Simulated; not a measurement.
# Mo6Pt2, a composed functional: a self-consistent calculation at fixed positions

Program: an electronic-structure code (development build), plane waves with its own PAW datasets. The cell is strained, with displaced atoms. It was generated, and needn't be a real material.

## Input

Lengths are in Å, energies in eV and positions fractional. Keys for the starting density, mixing and convergence are left out.

```yaml
crystal:
  lattice:
    - [5.021367, 0.013937, -0.012962]
    - [0.013937, 5.024857, -0.006696]
    - [-0.012962, -0.006696, 5.057802]
  atoms:
    - { symbol: Mo, position: [0.268699, 0.996623, 0.483484] }
    - { symbol: Mo, position: [0.497774, 0.775928, 0.009004] }
    - { symbol: Mo, position: [0.750277, 0.989546, 0.49848] }
    - { symbol: Mo, position: [0.501571, 0.243204, 0.996592] }
    - { symbol: Mo, position: [0.984415, 0.492919, 0.745246] }
    - { symbol: Mo, position: [0.983365, 0.50301, 0.271309] }
    - { symbol: Pt, position: [0.004738, 0.008757, 0.972998] }
    - { symbol: Pt, position: [0.499223, 0.515992, 0.510477] }
kpoints:
  mp_grid: { grid: [4, 4, 4], shift: [0.0, 0.5, 0.0] }
magnetization:
  spin_polarized: false
scf:
  occupations: { method: fermi_dirac }
  lower_state_search: "off"
hamiltonian:
  pseudopotentials: { kind: paw }
  xc:
    exchange: { pbe: { weight: 1.0, kappa: 0.901, mu: 0.2264 } }
    correlation: pbe
basis:
  ecutwfc: 420
```

## Result

- Free energy: -54846.9154 eV per cell, -6855.8644 eV per atom (its zero depends on the PAW datasets)
- Energy extrapolated to zero smearing: -54846.7690 eV per cell
- Valence electrons: 120
- k-points at the start of the run: 32
- Spin: not polarised

Electrons near each atom are the smooth valence density's integral over a sphere (radii in Å: Mo 1.40, Pt 1.40). The spheres may overlap, only waves up to 11 Å⁻¹ are summed, and the values aren't ionic charges.

| Atom | Electrons |
|---|---|
| Mo 1 | 12.82 |
| Mo 2 | 12.85 |
| Mo 3 | 12.85 |
| Mo 4 | 12.82 |
| Mo 5 | 12.82 |
| Mo 6 | 12.77 |
| Pt 7 | 17.24 |
| Pt 8 | 17.26 |

Long-wave Fourier components of the smooth valence density, as its integral over the cell times exp(-iG·r), in electrons:

| h k l | d, Å | Re | Im |
|---|---|---|---|
| 0 0 1 | 5.058 | -1.97 | 1.92 |
| 0 1 0 | 5.025 | 2.34 | 1.22 |
| 1 0 0 | 5.021 | -1.42 | 1.77 |
| 1 0 -1 | 3.573 | 6.92 | -2.43 |
| 0 1 -1 | 3.569 | 8.66 | -2.96 |
| 1 1 0 | 3.562 | 3.68 | -4.20 |
| 0 1 1 | 3.560 | 11.3 | -2.75 |
| 1 0 1 | 3.554 | 5.43 | 1.19 |
| 1 -1 0 | 3.542 | 4.04 | -0.04 |
| 1 1 -1 | 2.920 | 1.61 | -2.34 |
| 1 1 1 | 2.905 | 0.34 | 2.86 |
| 1 -1 -1 | 2.904 | 0.74 | -3.46 |
| 1 -1 1 | 2.899 | -0.76 | 1.61 |
| 0 0 2 | 2.529 | 30.1 | 4.08 |

This state isn't known to be the ground state.
